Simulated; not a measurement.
# Au4Se8Na4, r2SCAN: a self-consistent calculation at fixed positions

Program: an electronic-structure code (development build), plane waves with its own PAW datasets. The cell is strained, with displaced atoms. It was generated, and needn't be a real material.

## Input

Lengths are in Å, energies in eV and positions fractional. Keys for the starting density, mixing and convergence are left out.

```yaml
crystal:
  lattice:
    - [7.354919, 0.034107, 0.046852]
    - [0.040854, 8.364584, -0.131279]
    - [-1.814829, -0.110327, 6.194146]
  atoms:
    - { symbol: Au, position: [0.187987, 0.657202, 0.036735] }
    - { symbol: Au, position: [0.785512, 0.13949, 0.489798] }
    - { symbol: Au, position: [0.782426, 0.391148, 0.013467] }
    - { symbol: Au, position: [0.209421, 0.862288, 0.518589] }
    - { symbol: Se, position: [0.416101, 0.861231, 0.250107] }
    - { symbol: Se, position: [0.585829, 0.31606, 0.26745] }
    - { symbol: Se, position: [0.60122, 0.180704, 0.745182] }
    - { symbol: Se, position: [0.404184, 0.653413, 0.779934] }
    - { symbol: Na, position: [0.301216, 0.365905, 0.500109] }
    - { symbol: Na, position: [0.747423, 0.842634, 0.005821] }
    - { symbol: Na, position: [0.692892, 0.644585, 0.473132] }
    - { symbol: Na, position: [0.271473, 0.142089, 0.934147] }
    - { symbol: Se, position: [0.964395, 0.563766, 0.232323] }
    - { symbol: Se, position: [0.002907, 0.057986, 0.275778] }
    - { symbol: Se, position: [0.03992, 0.430052, 0.820335] }
    - { symbol: Se, position: [0.978075, 0.901473, 0.724314] }
kpoints:
  mp_grid: { grid: [3, 2, 3], shift: [0.0, 0.5, 0.0] }
magnetization:
  spin_polarized: false
scf:
  occupations: { method: fermi_dirac }
  lower_state_search: "off"
hamiltonian:
  pseudopotentials: { kind: paw }
  xc: r2scan
basis:
  ecutwfc: 500
```

## Result

- Free energy: -102441.1578 eV per cell, -6402.5724 eV per atom (its zero depends on the PAW datasets)
- Energy extrapolated to zero smearing: -102441.1540 eV per cell
- Valence electrons: 240
- k-points at the start of the run: 9
- Spin: not polarised

Electrons near each atom are the smooth valence density's integral over a sphere (radii in Å: Au 1.40, Se 1.40, Na 1.40). The spheres may overlap, only waves up to 11 Å⁻¹ are summed, and the values aren't ionic charges.

| Atom | Electrons |
|---|---|
| Au 1 | 18.00 |
| Au 2 | 18.03 |
| Au 3 | 18.13 |
| Au 4 | 17.90 |
| Se 5 | 15.03 |
| Se 6 | 15.20 |
| Se 7 | 15.14 |
| Se 8 | 14.99 |
| Na 9 | 8.24 |
| Na 10 | 8.25 |
| Na 11 | 8.23 |
| Na 12 | 8.22 |
| Se 13 | 15.44 |
| Se 14 | 15.06 |
| Se 15 | 15.08 |
| Se 16 | 15.06 |

Long-wave Fourier components of the smooth valence density, as the integral over the cell of the density times exp(-iG·r), in electrons:

| h k l | d, Å | Re | Im |
|---|---|---|---|
| 0 1 0 | 8.361 | -1.27 | 3.62 |
| 1 0 0 | 7.071 | 20.0 | 2.97 |
| 0 0 1 | 6.203 | 2.85 | -4.25 |
| 1 0 -1 | 5.468 | -1.00 | -0.58 |
| 1 1 0 | 5.400 | 44.5 | 6.90 |
| 1 -1 0 | 5.399 | -44.3 | -10.9 |
| 0 1 -1 | 5.060 | -34.8 | 4.57 |
| 0 1 1 | 4.907 | -32.3 | 5.76 |
| 1 1 -1 | 4.637 | -6.21 | -6.35 |
| 1 -1 -1 | 4.517 | -4.16 | -8.56 |
| 0 2 0 | 4.181 | -7.59 | 5.24 |
| 1 0 1 | 4.134 | 15.9 | -3.10 |
| 1 -1 1 | 3.737 | -33.5 | 6.63 |
| 1 1 1 | 3.675 | -41.7 | -3.05 |

This state isn't known to be the ground state.
